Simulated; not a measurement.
# Al9N7, r2SCAN: a self-consistent calculation at fixed positions

Program: an electronic-structure code (development build), plane waves with its own PAW datasets. The cell is a crystal's, with a point defect. It was generated, and needn't be a real material.

## Input

Lengths are in Å, energies in eV and positions fractional. Keys for the starting density, mixing and convergence are left out.

```yaml
crystal:
  lattice:
    - [-2.0e-05, 3.917101, 3.930372]
    - [3.952836, 0.002014, 3.928337]
    - [3.958617, 3.920848, -0.003767]
  atoms:
    - { symbol: Al, position: [0.999259, 0.023495, 0.965904] }
    - { symbol: Al, position: [0.006123, 0.992399, 0.494241] }
    - { symbol: Al, position: [0.995004, 0.497275, 0.990716] }
    - { symbol: Al, position: [0.008749, 0.485845, 0.51413] }
    - { symbol: Al, position: [0.491375, 0.019241, 0.991284] }
    - { symbol: Al, position: [0.494124, 0.995598, 0.516582] }
    - { symbol: Al, position: [0.504408, 0.493629, 0.0082] }
    - { symbol: Al, position: [0.491023, 0.494612, 0.50446] }
    - { symbol: "N", position: [0.239066, 0.258275, 0.260371] }
    - { symbol: "N", position: [0.238858, 0.260014, 0.757792] }
    - { symbol: "N", position: [0.258663, 0.731678, 0.265995] }
    - { symbol: Al, position: [0.257529, 0.754277, 0.746775] }
    - { symbol: "N", position: [0.750747, 0.250786, 0.251199] }
    - { symbol: "N", position: [0.754188, 0.251588, 0.736226] }
    - { symbol: "N", position: [0.753986, 0.756302, 0.239076] }
    - { symbol: "N", position: [0.740645, 0.771514, 0.7697] }
kpoints:
  mp_grid: { grid: [4, 4, 4], shift: [0.0, 0.0, 0.0] }
magnetization:
  spin_polarized: false
scf:
  occupations: { method: fermi_dirac }
  lower_state_search: "off"
hamiltonian:
  pseudopotentials: { kind: paw }
  xc: r2scan
basis:
  ecutwfc: 500
```

## Result

- Free energy: -7555.9064 eV per cell, -472.2441 eV per atom (its zero depends on the PAW datasets)
- Energy extrapolated to zero smearing: -7555.8783 eV per cell
- Valence electrons: 62
- k-points at the start of the run: 36
- Spin: not polarised

Electrons near each atom are the smooth valence density's integral over a sphere (radii in Å: Al 1.40, N 1.02). The spheres may overlap, only waves up to 11 Å⁻¹ are summed, and the values aren't ionic charges.

| Atom | Electrons |
|---|---|
| Al 1 | 4.05 |
| Al 2 | 4.11 |
| Al 3 | 4.23 |
| Al 4 | 3.95 |
| Al 5 | 3.96 |
| Al 6 | 3.87 |
| Al 7 | 3.93 |
| Al 8 | 4.22 |
| N 9 | 5.33 |
| N 10 | 5.50 |
| N 11 | 5.33 |
| Al 12 | 4.53 |
| N 13 | 5.38 |
| N 14 | 5.40 |
| N 15 | 5.22 |
| N 16 | 5.38 |

Long-wave Fourier components of the smooth valence density, as its integral over the cell times exp(-iG·r), in electrons:

| h k l | d, Å | Re | Im |
|---|---|---|---|
| 0 0 1 | 4.549 | -0.15 | -1.86 |
| 1 0 0 | 4.543 | 0.28 | 2.24 |
| 1 1 1 | 4.543 | -1.24 | -2.72 |
| 0 1 0 | 4.540 | -0.28 | -2.98 |
| 0 1 1 | 3.956 | 2.69 | 1.62 |
| 1 1 0 | 3.931 | -2.54 | 0.29 |
| 1 0 1 | 3.918 | -2.49 | 1.30 |
| 1 0 -1 | 2.791 | 2.53 | 0.81 |
| 1 2 1 | 2.786 | 2.63 | -0.39 |
| 1 1 2 | 2.786 | 2.53 | -1.25 |
| 1 -1 0 | 2.782 | 2.68 | 2.23 |
| 0 1 -1 | 2.776 | -2.63 | -0.26 |
| 2 1 1 | 2.775 | -2.77 | -0.33 |
| 0 1 2 | 2.384 | -0.52 | 2.84 |

This state isn't known to be the ground state.
